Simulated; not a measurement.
# B4Pd4Ir4, r2SCAN: a self-consistent calculation at fixed positions

Program: an electronic-structure code (development build), plane waves with its own PAW datasets. The cell is disordered. It was generated, and needn't be a real material.

## Input

Lengths are in Å, energies in eV and positions fractional. Keys for the starting density, mixing and convergence are left out.

```yaml
crystal:
  lattice:
    - [4.90747, -0.010716, -0.587043]
    - [0.971656, 6.007842, -0.772723]
    - [-0.196169, 0.294533, 5.39242]
  atoms:
    - { symbol: B, position: [0.614754, 0.289116, 0.474538] }
    - { symbol: B, position: [0.403145, 0.199743, 0.949224] }
    - { symbol: B, position: [0.003942, 0.207495, 0.935319] }
    - { symbol: B, position: [0.740605, 0.232706, 0.159393] }
    - { symbol: Pd, position: [0.823948, 0.596019, 0.36465] }
    - { symbol: Pd, position: [0.328526, 0.607841, 0.400906] }
    - { symbol: Pd, position: [0.091059, 0.896486, 0.699832] }
    - { symbol: Pd, position: [0.687721, 0.88447, 0.035019] }
    - { symbol: Ir, position: [0.574011, 0.488217, 0.837413] }
    - { symbol: Ir, position: [0.159376, 0.278027, 0.57292] }
    - { symbol: Ir, position: [0.560124, 0.949142, 0.562954] }
    - { symbol: Ir, position: [0.077433, 0.559462, 0.95131] }
kpoints:
  mp_grid: { grid: [4, 3, 4], shift: [0.5, 0.5, 0.0] }
magnetization:
  spin_polarized: false
scf:
  occupations: { method: fermi_dirac }
  lower_state_search: "off"
hamiltonian:
  pseudopotentials: { kind: paw }
  xc: r2scan
basis:
  ecutwfc: 500
```

## Result

- Free energy: -76357.4773 eV per cell, -6363.1231 eV per atom (its zero depends on the PAW datasets)
- Energy extrapolated to zero smearing: -76357.3312 eV per cell
- Valence electrons: 152
- k-points at the start of the run: 24
- Spin: not polarised

Electrons near each atom are the smooth valence density's integral over a sphere (radii in Å: B 1.15, Pd 1.40, Ir 1.40). The spheres may overlap, only waves up to 11 Å⁻¹ are summed, and the values aren't ionic charges.

| Atom | Electrons |
|---|---|
| B 1 | 2.82 |
| B 2 | 2.87 |
| B 3 | 2.80 |
| B 4 | 2.84 |
| Pd 5 | 17.71 |
| Pd 6 | 17.80 |
| Pd 7 | 17.60 |
| Pd 8 | 17.55 |
| Ir 9 | 16.23 |
| Ir 10 | 16.24 |
| Ir 11 | 16.11 |
| Ir 12 | 16.23 |

Long-wave Fourier components of the smooth valence density, as its integral over the cell times exp(-iG·r), in electrons:

| h k l | d, Å | Re | Im |
|---|---|---|---|
| 0 1 0 | 6.037 | -16.8 | 24.4 |
| 0 0 1 | 5.331 | -14.1 | 18.0 |
| 1 0 0 | 4.820 | -0.29 | 1.52 |
| 0 1 -1 | 4.106 | -9.66 | -10.4 |
| 1 1 0 | 4.101 | -16.3 | 7.38 |
| 0 1 1 | 3.895 | 5.99 | 15.5 |
| 1 0 -1 | 3.863 | -10.6 | 13.3 |
| 1 1 -1 | 3.533 | -2.59 | 0.91 |
| 1 -1 0 | 3.502 | 4.74 | 9.02 |
| 1 0 1 | 3.344 | 15.3 | 20.3 |
| 1 -1 -1 | 3.032 | -9.94 | -9.06 |
| 1 1 1 | 3.027 | 0.83 | 23.0 |
| 0 2 0 | 3.018 | 22.5 | 3.55 |
| 1 -1 1 | 2.833 | 8.01 | 8.67 |

This state isn't known to be the ground state.
